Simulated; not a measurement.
# Cr2N2, r2SCAN: a self-consistent calculation at fixed positions

Program: an electronic-structure code (development build), plane waves with its own PAW datasets. The cell is a known structure type with other elements put in, at an estimated volume. It was generated, and needn't be a real material.

## Input

Lengths are in Å, energies in eV and positions fractional. Keys for the starting density, mixing and convergence are left out.

```yaml
crystal:
  lattice:
    - [0.0, 4.152036, 4.152036]
    - [2.076018, 0.0, 2.076018]
    - [2.076018, 2.076018, 0.0]
  atoms:
    - { symbol: Cr, position: [0.0, 0.0, 0.0], spin: 3.0 }
    - { symbol: Cr, position: [0.5, 0.0, 0.0], spin: -3.0 }
    - { symbol: "N", position: [0.25, 0.5, 0.5] }
    - { symbol: "N", position: [0.75, 0.5, 0.5] }
kpoints:
  mp_grid: { grid: [4, 7, 7], shift: [0.5, 0.0, 0.0] }
magnetization:
  spin_polarized: true
scf:
  occupations: { method: fermi_dirac }
hamiltonian:
  pseudopotentials: { kind: paw }
  xc: r2scan
basis:
  ecutwfc: 500
```

## Result

- Free energy: -7538.4227 eV per cell, -1884.6057 eV per atom (its zero depends on the PAW datasets)
- Energy extrapolated to zero smearing: -7538.4215 eV per cell
- Valence electrons: 38
- k-points at the start of the run: 56
- Spin: collinear
- Total spin moment of the cell: about 0.0 μB

Electrons near each atom are the smooth valence density's integral over a sphere (radii in Å: Cr 1.40, N 1.02). The spheres may overlap, only waves up to 11 Å⁻¹ are summed, and the values aren't ionic charges. The spin moments are the program's own, from other spheres that don't overlap.

| Atom | Electrons | Spin moment, μB |
|---|---|---|
| Cr 1 | 13.99 | 2.38 |
| Cr 2 | 13.99 | -2.38 |
| N 3 | 5.08 | 0.00 |
| N 4 | 5.08 | 0.00 |

Long-wave Fourier components of the smooth valence density, as its integral over the cell times exp(-iG·r), in electrons:

| h k l | d, Å | Re | Im |
|---|---|---|---|
| 0 0 1 | 2.397 | 10.3 | 0.00 |
| 0 1 0 | 2.397 | 10.3 | 0.00 |
| 2 0 0 | 2.397 | 10.3 | 0.00 |
| 2 1 1 | 2.397 | 10.3 | 0.00 |
| 0 1 1 | 2.076 | 18.3 | 0.00 |
| 2 0 1 | 2.076 | 18.3 | 0.00 |
| 2 1 0 | 2.076 | 18.3 | 0.00 |
| 0 1 -1 | 1.468 | 10.6 | 0.00 |
| 2 0 -1 | 1.468 | 10.6 | 0.00 |
| 2 1 2 | 1.468 | 10.6 | 0.00 |
| 2 2 1 | 1.468 | 10.6 | 0.00 |
| 2 -1 0 | 1.468 | 10.6 | 0.00 |
| 4 1 1 | 1.468 | 10.6 | 0.00 |
| 0 1 2 | 1.252 | 5.22 | 0.00 |

This state isn't known to be the ground state.
